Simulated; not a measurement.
# Ge2O8Sr2Li4, r2SCAN: a self-consistent calculation at fixed positions

Program: an electronic-structure code (development build), plane waves with its own PAW datasets. The cell is a known structure type with other elements put in, at an estimated volume. It was generated, and needn't be a real material.

## Input

Lengths are in Å, energies in eV and positions fractional. Keys for the starting density, mixing and convergence are left out.

```yaml
crystal:
  lattice:
    - [6.890817, 0.0, 0.0]
    - [0.0, 5.676622, 0.0]
    - [0.0, 0.0, 5.323779]
  atoms:
    - { symbol: Ge, position: [0.5, 0.187, 0.001] }
    - { symbol: Ge, position: [0.0, 0.813, 0.501] }
    - { symbol: O, position: [0.5, 0.194, 0.38] }
    - { symbol: O, position: [0.0, 0.806, 0.88] }
    - { symbol: O, position: [0.286, 0.34, 0.893] }
    - { symbol: O, position: [0.214, 0.66, 0.393] }
    - { symbol: O, position: [0.714, 0.34, 0.893] }
    - { symbol: O, position: [0.786, 0.66, 0.393] }
    - { symbol: Sr, position: [0.0, 0.179, 0.0] }
    - { symbol: Sr, position: [0.5, 0.821, 0.5] }
    - { symbol: Li, position: [0.259, 0.333, 0.51] }
    - { symbol: Li, position: [0.241, 0.667, 0.01] }
    - { symbol: Li, position: [0.741, 0.333, 0.51] }
    - { symbol: Li, position: [0.759, 0.667, 0.01] }
    - { symbol: O, position: [0.0, 0.16, 0.441] }
    - { symbol: O, position: [0.5, 0.84, 0.941] }
kpoints:
  mp_grid: { grid: [3, 3, 4], shift: [0.5, 0.0, 0.5] }
magnetization:
  spin_polarized: false
scf:
  occupations: { method: fermi_dirac }
  lower_state_search: "off"
hamiltonian:
  pseudopotentials: { kind: paw }
  xc: r2scan
basis:
  ecutwfc: 500
```

## Result

- Free energy: -21099.6255 eV per cell, -1318.7266 eV per atom (its zero depends on the PAW datasets)
- Energy extrapolated to zero smearing: -21099.6255 eV per cell
- Valence electrons: 108
- k-points at the start of the run: 8
- Spin: not polarised

Electrons near each atom are the smooth valence density's integral over a sphere (radii in Å: Ge 1.40, O 0.95, Sr 1.40, Li 1.40). The spheres may overlap, only waves up to 11 Å⁻¹ are summed, and the values aren't ionic charges.

| Atom | Electrons |
|---|---|
| Ge 1 | 13.80 |
| Ge 2 | 13.80 |
| O 3 | 5.70 |
| O 4 | 5.70 |
| O 5 | 5.75 |
| O 6 | 5.75 |
| O 7 | 5.75 |
| O 8 | 5.75 |
| Sr 9 | 8.34 |
| Sr 10 | 8.34 |
| Li 11 | 3.41 |
| Li 12 | 3.41 |
| Li 13 | 3.41 |
| Li 14 | 3.41 |
| O 15 | 5.64 |
| O 16 | 5.64 |

Long-wave Fourier components of the smooth valence density, as its integral over the cell times exp(-iG·r), in electrons:

| h k l | d, Å | Re | Im |
|---|---|---|---|
| 0 1 0 | 5.677 | 8.86 | 0.00 |
| 1 1 0 | 4.381 | 0.00 | 14.2 |
| 1 -1 0 | 4.381 | 0.00 | -14.2 |
| 1 0 1 | 4.213 | -14.5 | 0.61 |
| 1 0 -1 | 4.213 | -14.5 | -0.61 |
| 0 1 1 | 3.883 | 1.38 | -21.7 |
| 0 1 -1 | 3.883 | -1.38 | -21.7 |
| 2 0 0 | 3.445 | 25.2 | 0.00 |
| 1 1 1 | 3.383 | -3.91 | 2.03 |
| 1 1 -1 | 3.383 | -3.91 | -2.03 |
| 1 -1 1 | 3.383 | -3.91 | 2.03 |
| 1 -1 -1 | 3.383 | -3.91 | -2.03 |
| 2 1 0 | 2.945 | 31.7 | 0.00 |
| 2 -1 0 | 2.945 | 31.7 | 0.00 |

This state isn't known to be the ground state.
